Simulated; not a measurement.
# O2BH3, PBE: a self-consistent calculation at fixed positions

Program: an electronic-structure code (development build), plane waves with its own PAW datasets. The system is an isolated atom, molecule or cluster in a periodic box.

## Input

Lengths are in Å, energies in eV and positions fractional. Keys for the starting density, mixing and convergence are left out.

```yaml
crystal:
  lattice:
    - [12.257899, 0.0, 0.0]
    - [0.0, 10.44914, 0.0]
    - [0.0, 0.0, 10.785791]
  atoms:
    - { symbol: O, position: [0.580098686, 0.426577948, 0.498274749] }
    - { symbol: O, position: [0.512803916, 0.453466577, 0.586736606] }
    - { symbol: B, position: [0.415128127, 0.512042941, 0.524255593] }
    - { symbol: H, position: [0.636367308, 0.479335248, 0.492999369] }
    - { symbol: H, position: [0.363632692, 0.573422052, 0.565815812] }
    - { symbol: H, position: [0.395960458, 0.488940627, 0.413263394] }
kpoints:
  mp_grid: { grid: [1, 1, 1], shift: [0.0, 0.0, 0.0] }
magnetization:
  spin_polarized: false
scf:
  occupations: { method: fermi_dirac }
  lower_state_search: "off"
hamiltonian:
  pseudopotentials: { kind: paw }
  xc: pbe
basis:
  ecutwfc: 420
```

## Result

- Free energy: -1333.3120 eV per cell, -222.2187 eV per atom (its zero depends on the PAW datasets)
- Energy extrapolated to zero smearing: -1333.3120 eV per cell
- Valence electrons: 18
- k-points at the start of the run: 1
- Spin: not polarised

Electrons near each atom are the smooth valence density's integral over a sphere (radii in Å: O 0.95, B 1.15, H 0.66). The spheres may overlap, only waves up to 11 Å⁻¹ are summed, and the values aren't ionic charges.

| Atom | Electrons |
|---|---|
| O 1 | 6.21 |
| O 2 | 6.00 |
| B 3 | 3.59 |
| H 4 | 1.30 |
| H 5 | 0.97 |
| H 6 | 0.76 |

Long-wave Fourier components of the smooth valence density, as its integral over the cell times exp(-iG·r), in electrons:

| h k l | d, Å | Re | Im |
|---|---|---|---|
| 1 0 0 | 12.258 | -15.6 | 1.23 |
| 0 0 1 | 10.786 | -16.2 | 3.25 |
| 0 1 0 | 10.449 | -16.3 | -3.97 |
| 1 0 1 | 8.097 | 13.9 | -4.44 |
| 1 0 -1 | 8.097 | 14.0 | 1.77 |
| 1 1 0 | 7.952 | 16.1 | 2.70 |
| 1 -1 0 | 7.952 | 12.2 | -4.66 |
| 0 1 1 | 7.505 | 15.3 | 0.66 |
| 0 1 -1 | 7.505 | 14.1 | 6.63 |
| 1 1 1 | 6.401 | -15.1 | 0.80 |
| 1 1 -1 | 6.401 | -13.9 | -5.36 |
| 1 -1 1 | 6.401 | -10.2 | 7.07 |
| 1 -1 -1 | 6.401 | -11.5 | 1.80 |
| 2 0 0 | 6.129 | 9.75 | -2.55 |

This state isn't known to be the ground state.
